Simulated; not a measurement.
# F9Co3Cs3, PBE: a self-consistent calculation at fixed positions

Program: an electronic-structure code (development build), plane waves with its own PAW datasets. The cell matches entry 1527098 of the Crystallography Open Database, at 1.026 times its volume per atom.

## Input

Lengths are in Å, energies in eV and positions fractional. Keys for the starting density, mixing and convergence are left out.

```yaml
crystal:
  lattice:
    - [3.123152, 5.409457, 0.0]
    - [-3.123152, 5.409457, 0.0]
    - [-3.123152, 1.803149, 7.600312]
  atoms:
    - { symbol: F, position: [0.7036, 0.0188, 0.6848] }
    - { symbol: F, position: [0.2776, 0.0188, 0.6848] }
    - { symbol: F, position: [0.7036, 0.5928, 0.6848] }
    - { symbol: F, position: [0.7224, 0.9812, 0.3152] }
    - { symbol: F, position: [0.2964, 0.9812, 0.3152] }
    - { symbol: F, position: [0.2964, 0.4072, 0.3152] }
    - { symbol: Co, position: [0.5, 0.0, 0.5] }
    - { symbol: Cs, position: [0.0, 0.0, 0.0] }
    - { symbol: F, position: [0.5, 0.5, 0.0] }
    - { symbol: F, position: [0.0, 0.5, 0.0] }
    - { symbol: F, position: [0.5, 0.0, 0.0] }
    - { symbol: Co, position: [0.3776, 0.2448, 0.1328] }
    - { symbol: Co, position: [0.6224, 0.7552, 0.8672] }
    - { symbol: Cs, position: [0.2192, 0.5616, 0.6576] }
    - { symbol: Cs, position: [0.7808, 0.4384, 0.3424] }
kpoints:
  mp_grid: { grid: [4, 4, 3], shift: [0.0, 0.0, 0.5] }
magnetization:
  spin_polarized: false
scf:
  occupations: { method: methfessel_paxton, width: 0.1533 }
  lower_state_search: "off"
hamiltonian:
  pseudopotentials: { kind: paw }
  xc: pbe
basis:
  ecutwfc: 420
```

## Result

- Free energy: -39669.8879 eV per cell, -2644.6592 eV per atom (its zero depends on the PAW datasets)
- Energy extrapolated to zero smearing: -39669.8671 eV per cell
- Valence electrons: 141
- k-points at the start of the run: 17
- Spin: not polarised

Electrons near each atom are the smooth valence density's integral over a sphere (radii in Å: F 0.96, Co 1.39, Cs 1.40). The spheres may overlap, only waves up to 11 Å⁻¹ are summed, and the values aren't ionic charges.

| Atom | Electrons |
|---|---|
| F 1 | 6.67 |
| F 2 | 6.67 |
| F 3 | 6.67 |
| F 4 | 6.67 |
| F 5 | 6.67 |
| F 6 | 6.67 |
| Co 7 | 16.45 |
| Cs 8 | 6.72 |
| F 9 | 6.68 |
| F 10 | 6.68 |
| F 11 | 6.68 |
| Co 12 | 16.47 |
| Co 13 | 16.47 |
| Cs 14 | 6.71 |
| Cs 15 | 6.71 |

Long-wave Fourier components of the smooth valence density, as its integral over the cell times exp(-iG·r), in electrons:

| h k l | d, Å | Re | Im |
|---|---|---|---|
| 0 0 1 | 7.600 | 8.95 | 0.00 |
| 0 1 1 | 5.263 | -44.5 | 0.00 |
| 1 0 0 | 5.263 | -44.5 | 0.00 |
| 1 1 0 | 5.263 | -44.5 | 0.00 |
| 1 0 -1 | 4.887 | 19.3 | 0.00 |
| 1 1 1 | 4.887 | 19.3 | 0.00 |
| 0 1 0 | 4.887 | 19.3 | 0.00 |
| 0 1 2 | 3.924 | -15.6 | 0.00 |
| 1 1 -1 | 3.924 | -15.6 | 0.00 |
| 1 0 1 | 3.924 | -15.6 | 0.00 |
| 0 0 2 | 3.800 | 5.28 | 0.00 |
| 1 0 -2 | 3.487 | 9.44 | 0.00 |
| 1 1 2 | 3.487 | 9.44 | 0.00 |
| 0 1 -1 | 3.487 | 9.44 | 0.00 |

This state isn't known to be the ground state.
